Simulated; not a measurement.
# As4Na12Ge, PBE: a self-consistent calculation at fixed positions

Program: an electronic-structure code (development build), plane waves with its own PAW datasets. The cell is a crystal's, with a point defect. It was generated, and needn't be a real material.

## Input

Lengths are in Å, energies in eV and positions fractional. Keys for the starting density, mixing and convergence are left out.

```yaml
crystal:
  lattice:
    - [7.32878, 4.221494, -0.314897]
    - [-2.448045, 4.230359, 0.047883]
    - [-0.316893, -0.086364, 8.359737]
  atoms:
    - { symbol: As, position: [0.152845, 0.518585, 0.264383] }
    - { symbol: As, position: [0.653606, 0.011033, 0.263184] }
    - { symbol: As, position: [0.337436, 0.988353, 0.761416] }
    - { symbol: As, position: [0.816132, 0.527865, 0.768864] }
    - { symbol: Na, position: [0.005153, 0.010078, 0.257648] }
    - { symbol: Na, position: [0.492939, 0.475782, 0.245757] }
    - { symbol: Na, position: [0.008485, 0.991397, 0.745122] }
    - { symbol: Na, position: [0.497339, 0.485499, 0.749463] }
    - { symbol: Na, position: [0.162597, 0.512143, 0.586717] }
    - { symbol: Na, position: [0.659874, 0.97886, 0.567663] }
    - { symbol: Na, position: [0.319863, 0.021479, 0.081405] }
    - { symbol: Na, position: [0.836408, 0.492916, 0.090881] }
    - { symbol: Na, position: [0.176073, 0.494855, 0.915966] }
    - { symbol: Na, position: [0.671069, 0.005469, 0.912702] }
    - { symbol: Na, position: [0.331819, 0.003158, 0.415219] }
    - { symbol: Na, position: [0.821213, 0.514096, 0.411726] }
    - { symbol: Ge, position: [0.059111, 0.112826, 0.004665] }
kpoints:
  mp_grid: { grid: [2, 4, 2], shift: [0.5, 0.0, 0.0] }
magnetization:
  spin_polarized: false
scf:
  occupations: { method: fermi_dirac, width: 0.0123 }
  lower_state_search: "off"
hamiltonian:
  pseudopotentials: { kind: paw }
  xc: pbe
basis:
  ecutwfc: 420
```

## Result

- Free energy: -41556.0037 eV per cell, -2444.4708 eV per atom (its zero depends on the PAW datasets)
- Energy extrapolated to zero smearing: -41556.0015 eV per cell
- Valence electrons: 182
- k-points at the start of the run: 8
- Spin: not polarised

Electrons near each atom are the smooth valence density's integral over a sphere (radii in Å: As 1.40, Na 1.40, Ge 1.40). The spheres may overlap, only waves up to 11 Å⁻¹ are summed, and the values aren't ionic charges.

| Atom | Electrons |
|---|---|
| As 1 | 14.07 |
| As 2 | 14.10 |
| As 3 | 14.07 |
| As 4 | 14.01 |
| Na 5 | 8.67 |
| Na 6 | 8.42 |
| Na 7 | 8.59 |
| Na 8 | 8.44 |
| Na 9 | 8.38 |
| Na 10 | 8.45 |
| Na 11 | 8.62 |
| Na 12 | 8.44 |
| Na 13 | 8.61 |
| Na 14 | 8.36 |
| Na 15 | 8.37 |
| Na 16 | 8.35 |
| Ge 17 | 13.05 |

Long-wave Fourier components of the smooth valence density, as its integral over the cell times exp(-iG·r), in electrons:

| h k l | d, Å | Re | Im |
|---|---|---|---|
| 1 0 0 | 8.440 | 10.6 | -5.39 |
| 0 0 1 | 8.341 | 12.7 | -1.33 |
| 1 0 -1 | 6.169 | 12.1 | -2.83 |
| 1 0 1 | 5.722 | 12.4 | -7.13 |
| 0 1 0 | 4.887 | 9.56 | -5.74 |
| 0 1 1 | 4.253 | 2.35 | -11.0 |
| 1 -1 0 | 4.231 | -12.3 | -2.10 |
| 1 1 0 | 4.228 | -19.9 | -8.35 |
| 2 0 0 | 4.220 | -16.1 | -12.2 |
| 0 1 -1 | 4.181 | 12.0 | -10.2 |
| 0 0 2 | 4.170 | -36.9 | 8.91 |
| 2 0 -1 | 3.885 | 21.8 | 1.89 |
| 1 -1 -1 | 3.859 | -2.65 | -4.36 |
| 1 0 -2 | 3.856 | 13.1 | -2.21 |

This state isn't known to be the ground state.
